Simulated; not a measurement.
# NaLi5Sn4, PBE: a self-consistent calculation at fixed positions

Program: an electronic-structure code (development build), plane waves with its own PAW datasets. The cell is disordered. It was generated, and needn't be a real material.

## Input

Lengths are in Å, energies in eV and positions fractional. Keys for the starting density, mixing and convergence are left out.

```yaml
crystal:
  lattice:
    - [5.750645, 0.165189, 0.52778]
    - [0.512221, 6.300885, 0.657214]
    - [-0.682922, -0.390884, 5.765793]
  atoms:
    - { symbol: Na, position: [0.689647, 0.818994, 0.045052] }
    - { symbol: Li, position: [0.26064, 0.471676, 0.433008] }
    - { symbol: Li, position: [0.212318, 0.085091, 0.773833] }
    - { symbol: Sn, position: [0.198969, 0.72198, 0.037] }
    - { symbol: Sn, position: [0.310519, 0.063502, 0.299832] }
    - { symbol: Li, position: [0.935115, 0.344573, 0.159009] }
    - { symbol: Sn, position: [0.576509, 0.728522, 0.538436] }
    - { symbol: Li, position: [0.674723, 0.119142, 0.631693] }
    - { symbol: Sn, position: [0.491513, 0.347265, 0.988918] }
    - { symbol: Li, position: [0.915816, 0.439727, 0.713198] }
kpoints:
  mp_grid: { grid: [3, 3, 3], shift: [0.5, 0.5, 0.0] }
magnetization:
  spin_polarized: false
scf:
  occupations: { method: fermi_dirac }
  lower_state_search: "off"
hamiltonian:
  pseudopotentials: { kind: paw }
  xc: pbe
basis:
  ecutwfc: 420
```

## Result

- Free energy: -26606.9974 eV per cell, -2660.6997 eV per atom (its zero depends on the PAW datasets)
- Energy extrapolated to zero smearing: -26606.9384 eV per cell
- Valence electrons: 80
- k-points at the start of the run: 14
- Spin: not polarised

Electrons near each atom are the smooth valence density's integral over a sphere (radii in Å: Na 1.40, Li 1.40, Sn 1.40). The spheres may overlap, only waves up to 11 Å⁻¹ are summed, and the values aren't ionic charges.

| Atom | Electrons |
|---|---|
| Na 1 | 8.42 |
| Li 2 | 2.77 |
| Li 3 | 2.74 |
| Sn 4 | 12.33 |
| Sn 5 | 12.41 |
| Li 6 | 2.67 |
| Sn 7 | 12.29 |
| Li 8 | 2.69 |
| Sn 9 | 12.36 |
| Li 10 | 2.63 |

Long-wave Fourier components of the smooth valence density, as its integral over the cell times exp(-iG·r), in electrons:

| h k l | d, Å | Re | Im |
|---|---|---|---|
| 0 1 0 | 6.309 | 1.64 | 10.2 |
| 0 0 1 | 5.814 | 13.1 | -8.94 |
| 1 0 0 | 5.734 | -22.2 | -10.3 |
| 1 1 0 | 4.519 | -5.83 | -4.78 |
| 0 1 1 | 4.341 | -5.62 | -7.79 |
| 0 1 -1 | 4.213 | -5.16 | 6.82 |
| 1 0 -1 | 4.149 | 12.9 | -5.09 |
| 1 0 1 | 4.020 | -9.02 | -3.68 |
| 1 -1 0 | 4.012 | 3.50 | -3.91 |
| 1 1 -1 | 3.574 | 13.5 | 14.1 |
| 1 1 1 | 3.562 | 8.55 | 23.9 |
| 1 -1 -1 | 3.368 | 2.60 | -11.1 |
| 1 -1 1 | 3.241 | -8.55 | -7.79 |
| 0 2 0 | 3.154 | -14.1 | 2.05 |

This state isn't known to be the ground state.
